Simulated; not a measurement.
# TbB2Co3, PBE: a self-consistent calculation at fixed positions

Program: an electronic-structure code (development build), plane waves with its own PAW datasets. The cell is strained, with displaced atoms. It was generated, and needn't be a real material.

## Input

Lengths are in Å, energies in eV and positions fractional. Keys for the starting density, mixing and convergence are left out.

```yaml
crystal:
  lattice:
    - [5.107676, 0.03111, -0.025293]
    - [-2.526896, 4.346995, 0.062467]
    - [-0.015082, 0.034302, 3.032241]
  atoms:
    - { symbol: Tb, position: [0.983129, 0.989231, 0.040963] }
    - { symbol: B, position: [0.319863, 0.667396, 0.953695] }
    - { symbol: B, position: [0.666382, 0.33003, 0.01527] }
    - { symbol: Co, position: [0.493979, 0.98773, 0.488602] }
    - { symbol: Co, position: [0.528641, 0.503753, 0.508257] }
    - { symbol: Co, position: [0.972849, 0.486618, 0.499007] }
kpoints:
  mp_grid: { grid: [4, 4, 6], shift: [0.0, 0.5, 0.5] }
magnetization:
  spin_polarized: false
scf:
  occupations: { method: fermi_dirac }
  lower_state_search: "off"
hamiltonian:
  pseudopotentials: { kind: paw }
  xc: pbe
basis:
  ecutwfc: 420
```

## Result

- Free energy: -25631.1717 eV per cell, -4271.8619 eV per atom (its zero depends on the PAW datasets)
- Energy extrapolated to zero smearing: -25630.7404 eV per cell
- Valence electrons: 76
- k-points at the start of the run: 48
- Spin: not polarised

Electrons near each atom are the smooth valence density's integral over a sphere (radii in Å: Tb 1.40, B 1.15, Co 1.39). The spheres may overlap, only waves up to 11 Å⁻¹ are summed, and the values aren't ionic charges.

| Atom | Electrons |
|---|---|
| Tb 1 | 17.02 |
| B 2 | 2.90 |
| B 3 | 3.07 |
| Co 4 | 17.30 |
| Co 5 | 17.27 |
| Co 6 | 17.34 |

Long-wave Fourier components of the smooth valence density, as its integral over the cell times exp(-iG·r), in electrons:

| h k l | d, Å | Re | Im |
|---|---|---|---|
| 1 0 0 | 4.431 | -1.92 | 6.07 |
| 1 -1 0 | 4.384 | -2.36 | -2.51 |
| 0 1 0 | 4.362 | -2.01 | 1.22 |
| 0 0 1 | 3.031 | -23.9 | -3.04 |
| 2 -1 0 | 2.554 | 1.45 | 2.48 |
| 1 1 0 | 2.540 | 0.57 | -4.71 |
| 1 -1 -1 | 2.517 | 20.2 | 3.80 |
| 0 1 1 | 2.516 | 19.9 | -3.58 |
| 1 -2 0 | 2.513 | 0.60 | 2.67 |
| 1 0 1 | 2.505 | 20.5 | -4.96 |
| 1 0 -1 | 2.499 | 19.4 | -0.09 |
| 1 -1 1 | 2.470 | 19.7 | 1.42 |
| 0 1 -1 | 2.463 | 19.9 | 4.30 |
| 2 0 0 | 2.216 | 37.5 | 2.37 |

This state isn't known to be the ground state.
